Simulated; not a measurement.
# Na2Sb2N6, PBE: a self-consistent calculation at fixed positions

Program: an electronic-structure code (development build), plane waves with its own PAW datasets. The cell is a known structure type with other elements put in, at an estimated volume. It was generated, and needn't be a real material.

## Input

Lengths are in Å, energies in eV and positions fractional. Keys for the starting density, mixing and convergence are left out.

```yaml
crystal:
  lattice:
    - [2.669876, 4.62436, 0.0]
    - [-2.669876, 4.62436, 0.0]
    - [0.0, -3.082903, 5.349492]
  atoms:
    - { symbol: Na, position: [0.6391, 0.6391, 0.9173] }
    - { symbol: Na, position: [0.3609, 0.3609, 0.0827] }
    - { symbol: Sb, position: [0.83904, 0.83904, 0.51712] }
    - { symbol: Sb, position: [0.16096, 0.16096, 0.48288] }
    - { symbol: "N", position: [0.8099, 0.0413, 0.2914] }
    - { symbol: "N", position: [0.4402, 0.8099, 0.2914] }
    - { symbol: "N", position: [0.0413, 0.4402, 0.2914] }
    - { symbol: "N", position: [0.1901, 0.9587, 0.7086] }
    - { symbol: "N", position: [0.5598, 0.1901, 0.7086] }
    - { symbol: "N", position: [0.9587, 0.5598, 0.7086] }
kpoints:
  mp_grid: { grid: [4, 4, 4], shift: [0.0, 0.0, 0.0] }
magnetization:
  spin_polarized: false
scf:
  occupations: { method: cold, width: 0.0134 }
  lower_state_search: "off"
hamiltonian:
  pseudopotentials: { kind: paw }
  xc: pbe
basis:
  ecutwfc: 420
```

## Result

- Free energy: -18231.7258 eV per cell, -1823.1726 eV per atom (its zero depends on the PAW datasets)
- Energy extrapolated to zero smearing: -18231.7256 eV per cell
- Valence electrons: 78
- k-points at the start of the run: 14
- Spin: not polarised

Electrons near each atom are the smooth valence density's integral over a sphere (radii in Å: Na 1.40, Sb 1.40, N 1.02). The spheres may overlap, only waves up to 11 Å⁻¹ are summed, and the values aren't ionic charges.

| Atom | Electrons |
|---|---|
| Na 1 | 8.46 |
| Na 2 | 8.46 |
| Sb 3 | 14.22 |
| Sb 4 | 14.22 |
| N 5 | 4.80 |
| N 6 | 4.80 |
| N 7 | 4.80 |
| N 8 | 4.80 |
| N 9 | 4.80 |
| N 10 | 4.80 |

Long-wave Fourier components of the smooth valence density, as its integral over the cell times exp(-iG·r), in electrons:

| h k l | d, Å | Re | Im |
|---|---|---|---|
| 0 0 1 | 5.349 | -17.2 | 0.00 |
| 1 0 0 | 4.444 | 5.54 | 0.00 |
| 0 1 0 | 4.444 | 5.54 | 0.00 |
| 1 1 -1 | 4.444 | 5.54 | 0.00 |
| 1 0 -1 | 4.007 | -15.1 | 0.00 |
| 0 1 -1 | 4.007 | -15.1 | 0.00 |
| 1 1 0 | 4.007 | -15.1 | 0.00 |
| 1 0 1 | 3.030 | -22.1 | 0.00 |
| 0 1 1 | 3.030 | -22.1 | 0.00 |
| 1 1 -2 | 3.030 | -22.1 | 0.00 |
| 0 0 2 | 2.675 | 6.13 | 0.00 |
| 1 -1 0 | 2.670 | 20.2 | 0.00 |
| 2 1 -1 | 2.670 | 20.2 | 0.00 |
| 1 2 -1 | 2.670 | 20.2 | 0.00 |

This state isn't known to be the ground state.
